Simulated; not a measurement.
# Ga2Ge2La, r2SCAN with spin-orbit coupling: a self-consistent calculation at fixed positions

Program: an electronic-structure code (development build), plane waves with its own PAW datasets. The cell is a known structure type with other elements put in, at an estimated volume. It was generated, and needn't be a real material.

## Input

Lengths are in Å, energies in eV and positions fractional. Keys for the starting density, mixing and convergence are left out.

```yaml
crystal:
  lattice:
    - [0.0, 4.364949, 0.0]
    - [4.364949, 0.0, 0.0]
    - [2.182474, 2.182474, -5.228636]
  atoms:
    - { symbol: Ga, position: [0.75, 0.25, 0.5] }
    - { symbol: Ga, position: [0.25, 0.75, 0.5] }
    - { symbol: Ge, position: [0.375, 0.375, 0.25] }
    - { symbol: Ge, position: [0.625, 0.625, 0.75] }
    - { symbol: La, position: [0.0, 0.0, 0.0] }
kpoints:
  mp_grid: { grid: [5, 5, 4], shift: [0.5, 0.5, 0.0] }
magnetization:
  noncollinear: true
  spin_orbit: true
scf:
  occupations: { method: fermi_dirac }
hamiltonian:
  pseudopotentials: { kind: paw_fr }
  xc: r2scan
basis:
  ecutwfc: 500
```

## Result

- Free energy: -22428.3095 eV per cell, -4485.6619 eV per atom (its zero depends on the PAW datasets)
- Energy extrapolated to zero smearing: -22428.2701 eV per cell
- Valence electrons: 65
- k-points at the start of the run: 33
- Spin: spinor wavefunctions, with every site's spin moment under 0.01 μB

Electrons near each atom are the smooth valence density's integral over a sphere (radii in Å: Ga 1.40, Ge 1.40, La 1.40). The spheres may overlap, only waves up to 11 Å⁻¹ are summed, and the values aren't ionic charges.

| Atom | Electrons |
|---|---|
| Ga 1 | 12.22 |
| Ga 2 | 12.22 |
| Ge 3 | 13.15 |
| Ge 4 | 13.15 |
| La 5 | 8.15 |

Long-wave Fourier components of the smooth valence density, as its integral over the cell times exp(-iG·r), in electrons:

| h k l | d, Å | Re | Im |
|---|---|---|---|
| 0 0 1 | 5.229 | -15.1 | 0.00 |
| 0 1 0 | 4.028 | -9.88 | 0.00 |
| 0 1 1 | 4.028 | -9.88 | 0.00 |
| 1 0 0 | 4.028 | -9.88 | 0.00 |
| 1 0 1 | 4.028 | -9.88 | 0.00 |
| 1 1 1 | 3.087 | 5.35 | 0.00 |
| 1 -1 0 | 3.087 | 5.35 | 0.00 |
| 0 1 2 | 2.724 | 16.2 | 0.00 |
| 0 1 -1 | 2.724 | 16.2 | 0.00 |
| 1 0 2 | 2.724 | 16.2 | 0.00 |
| 1 0 -1 | 2.724 | 16.2 | 0.00 |
| 1 1 2 | 2.658 | 20.1 | 0.00 |
| 1 1 0 | 2.658 | 20.1 | 0.00 |
| 1 -1 1 | 2.658 | 20.1 | 0.00 |

This state isn't known to be the ground state.
